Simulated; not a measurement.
# Al, PBEsol: a self-consistent calculation at fixed positions

Program: an electronic-structure code (development build), plane waves with its own PAW datasets. The system is an isolated atom, molecule or cluster in a periodic box.

## Input

Lengths are in Å, energies in eV and positions fractional. Keys for the starting density, mixing and convergence are left out.

```yaml
crystal:
  lattice:
    - [11.519547, 0.0, 0.0]
    - [0.0, 10.762898, 0.0]
    - [0.0, 0.0, 8.398736]
  atoms:
    - { symbol: Al, position: [0.871311, 0.31524, 0.321225] }
kpoints:
  mp_grid: { grid: [1, 1, 1], shift: [0.0, 0.0, 0.0] }
magnetization:
  spin_polarized: false
scf:
  occupations: { method: fermi_dirac }
  lower_state_search: "off"
hamiltonian:
  pseudopotentials: { kind: paw }
  xc: pbesol
basis:
  ecutwfc: 420
```

## Result

- Free energy: -520.7190 eV per cell, -520.7190 eV per atom (its zero depends on the PAW datasets)
- Energy extrapolated to zero smearing: -520.5845 eV per cell
- Valence electrons: 3
- k-points at the start of the run: 1
- Spin: not polarised

Electrons near each atom are the smooth valence density's integral over a sphere (radii in Å: Al 1.40). The spheres may overlap, only waves up to 11 Å⁻¹ are summed, and the values aren't ionic charges.

| Atom | Electrons |
|---|---|
| Al 1 | 1.53 |

Long-wave Fourier components of the smooth valence density, as its integral over the cell times exp(-iG·r), in electrons:

| h k l | d, Å | Re | Im |
|---|---|---|---|
| 1 0 0 | 11.520 | 1.81 | 1.89 |
| 0 1 0 | 10.763 | -1.02 | -2.36 |
| 0 0 1 | 8.399 | -1.02 | -2.13 |
| 1 1 0 | 7.864 | 0.87 | -2.07 |
| 1 -1 0 | 7.864 | -2.11 | 0.78 |
| 1 0 1 | 6.787 | 0.73 | -1.94 |
| 1 0 -1 | 6.787 | -1.97 | 0.64 |
| 0 1 1 | 6.621 | -1.33 | 1.54 |
| 0 1 -1 | 6.621 | 2.04 | 0.08 |
| 2 0 0 | 5.760 | -0.08 | 1.77 |
| 1 1 1 | 5.741 | -1.79 | 0.09 |
| 1 1 -1 | 5.741 | 1.19 | 1.34 |
| 1 -1 1 | 5.741 | 1.29 | 1.25 |
| 1 -1 -1 | 5.741 | 0.17 | -1.78 |

This state isn't known to be the ground state.
